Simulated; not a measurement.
# Ni2F6Cs2, r2SCAN: a self-consistent calculation at fixed positions

Program: an electronic-structure code (development build), plane waves with its own PAW datasets. The cell is a known structure type with other elements put in, at an estimated volume. It was generated, and needn't be a real material.

## Input

Lengths are in Å, energies in eV and positions fractional. Keys for the starting density, mixing and convergence are left out.

```yaml
crystal:
  lattice:
    - [0.0, 4.08454988, 4.08454988]
    - [4.08454988, 0.0, 4.08454988]
    - [4.08454988, 4.08454988, 0.0]
  atoms:
    - { symbol: Ni, position: [0.0, 0.0, 0.0], spin: 2.0 }
    - { symbol: Ni, position: [0.5, 0.5, 0.5], spin: -2.0 }
    - { symbol: F, position: [0.75, 0.25, 0.25] }
    - { symbol: F, position: [0.25, 0.75, 0.75] }
    - { symbol: F, position: [0.25, 0.75, 0.25] }
    - { symbol: F, position: [0.75, 0.25, 0.75] }
    - { symbol: F, position: [0.25, 0.25, 0.75] }
    - { symbol: F, position: [0.75, 0.75, 0.25] }
    - { symbol: Cs, position: [0.25, 0.25, 0.25] }
    - { symbol: Cs, position: [0.75, 0.75, 0.75] }
kpoints:
  mp_grid: { grid: [4, 4, 4], shift: [0.0, 0.0, 0.0] }
magnetization:
  spin_polarized: true
scf:
  occupations: { method: fermi_dirac, width: 0.0352 }
hamiltonian:
  pseudopotentials: { kind: paw }
  xc: r2scan
basis:
  ecutwfc: 500
```

## Result

- Free energy: -27928.7154 eV per cell, -2792.8715 eV per atom (its zero depends on the PAW datasets)
- Energy extrapolated to zero smearing: -27928.7154 eV per cell
- Valence electrons: 96
- k-points at the start of the run: 8
- Spin: collinear
- Total spin moment of the cell: about 0.0 μB

Electrons near each atom are the smooth valence density's integral over a sphere (radii in Å: Ni 1.38, F 0.96, Cs 1.40). The spheres may overlap, only waves up to 11 Å⁻¹ are summed, and the values aren't ionic charges. The spin moments are the program's own, from other spheres that don't overlap.

| Atom | Electrons | Spin moment, μB |
|---|---|---|
| Ni 1 | 17.40 | 1.70 |
| Ni 2 | 17.40 | -1.70 |
| F 3 | 6.75 | 0.00 |
| F 4 | 6.75 | 0.00 |
| F 5 | 6.75 | 0.00 |
| F 6 | 6.75 | 0.00 |
| F 7 | 6.75 | 0.00 |
| F 8 | 6.75 | 0.00 |
| Cs 9 | 6.77 | 0.00 |
| Cs 10 | 6.77 | 0.00 |

Long-wave Fourier components of the smooth valence density, as the integral over the cell of the density times exp(-iG·r), in electrons:

| h k l | d, Å | Re | Im |
|---|---|---|---|
| 0 1 1 | 4.085 | 32.6 | 0.00 |
| 1 0 1 | 4.085 | 32.6 | 0.00 |
| 1 1 0 | 4.085 | 32.6 | 0.00 |
| 0 1 -1 | 2.888 | 21.0 | 0.00 |
| 1 0 -1 | 2.888 | 21.0 | 0.00 |
| 1 1 2 | 2.888 | 21.0 | 0.00 |
| 1 2 1 | 2.888 | 21.0 | 0.00 |
| 1 -1 0 | 2.888 | 21.0 | 0.00 |
| 2 1 1 | 2.888 | 21.0 | 0.00 |
| 0 0 2 | 2.358 | -7.58 | 0.00 |
| 0 2 0 | 2.358 | -7.58 | 0.00 |
| 2 0 0 | 2.358 | -7.58 | 0.00 |
| 2 2 2 | 2.358 | -7.58 | 0.00 |
| 0 2 2 | 2.042 | 47.4 | 0.00 |

This state isn't known to be the ground state.
